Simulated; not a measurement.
# Si4N6Na2, PBE: a self-consistent calculation at fixed positions

Program: an electronic-structure code (development build), plane waves with its own PAW datasets. The cell is a slab in vacuum. It was generated, and needn't be a real material.

## Input

Lengths are in Å, energies in eV and positions fractional. Keys for the starting density, mixing and convergence are left out.

```yaml
crystal:
  lattice:
    - [5.492123, 0.0, 0.0]
    - [-0.223776, -4.876617, 0.0]
    - [0.0, 0.0, 13.290358]
  atoms:
    - { symbol: Si, position: [0.44383, 0.005417, 0.302803] }
    - { symbol: Si, position: [0.063897, 0.502815, 0.051528] }
    - { symbol: Si, position: [0.923952, 0.030092, 0.182773] }
    - { symbol: Si, position: [0.581378, 0.476962, 0.188102] }
    - { symbol: "N", position: [0.514163, 0.636141, 0.314417] }
    - { symbol: "N", position: [0.003617, 0.122656, 0.047927] }
    - { symbol: "N", position: [0.853347, 0.602117, 0.152213] }
    - { symbol: "N", position: [0.653306, 0.130804, 0.212922] }
    - { symbol: "N", position: [0.345643, 0.507068, 0.115319] }
    - { symbol: "N", position: [0.136683, 0.017851, 0.258706] }
    - { symbol: Na, position: [0.425985, 0.040095, 0.052507] }
    - { symbol: Na, position: [0.082269, 0.522405, 0.307477] }
kpoints:
  mp_grid: { grid: [4, 4, 1], shift: [0.0, 0.0, 0.0] }
magnetization:
  spin_polarized: false
scf:
  occupations: { method: fermi_dirac, width: 0.1384 }
  lower_state_search: "off"
hamiltonian:
  pseudopotentials: { kind: paw }
  xc: pbe
basis:
  ecutwfc: 420
```

## Result

- Free energy: -7821.7313 eV per cell, -651.8109 eV per atom (its zero depends on the PAW datasets)
- Energy extrapolated to zero smearing: -7821.6040 eV per cell
- Valence electrons: 64
- k-points at the start of the run: 10
- Spin: not polarised

Electrons near each atom are the smooth valence density's integral over a sphere (radii in Å: Si 1.40, N 1.02, Na 1.40). The spheres may overlap, only waves up to 11 Å⁻¹ are summed, and the values aren't ionic charges.

| Atom | Electrons |
|---|---|
| Si 1 | 4.35 |
| Si 2 | 4.20 |
| Si 3 | 5.60 |
| Si 4 | 5.78 |
| N 5 | 4.80 |
| N 6 | 4.79 |
| N 7 | 5.10 |
| N 8 | 5.35 |
| N 9 | 5.10 |
| N 10 | 5.18 |
| Na 11 | 8.33 |
| Na 12 | 8.35 |

Long-wave Fourier components of the smooth valence density, as its integral over the cell times exp(-iG·r), in electrons:

| h k l | d, Å | Re | Im |
|---|---|---|---|
| 0 0 1 | 13.290 | 20.6 | -45.6 |
| 0 0 2 | 6.645 | -13.0 | -13.9 |
| 1 0 0 | 5.486 | 0.44 | -6.54 |
| 1 0 1 | 5.071 | -3.88 | -2.51 |
| 1 0 -1 | 5.071 | 1.86 | -0.81 |
| 0 1 0 | 4.877 | -0.54 | -2.19 |
| 0 1 1 | 4.578 | 6.93 | -2.05 |
| 0 1 -1 | 4.578 | 5.81 | -9.45 |
| 0 0 3 | 4.430 | 7.93 | -1.00 |
| 1 0 2 | 4.231 | 0.15 | -0.79 |
| 1 0 -2 | 4.231 | -5.51 | -4.99 |
| 0 1 2 | 3.932 | 1.85 | -8.32 |
| 0 1 -2 | 3.932 | 11.7 | 0.37 |
| 1 -1 0 | 3.731 | -5.26 | 0.76 |

This state isn't known to be the ground state.
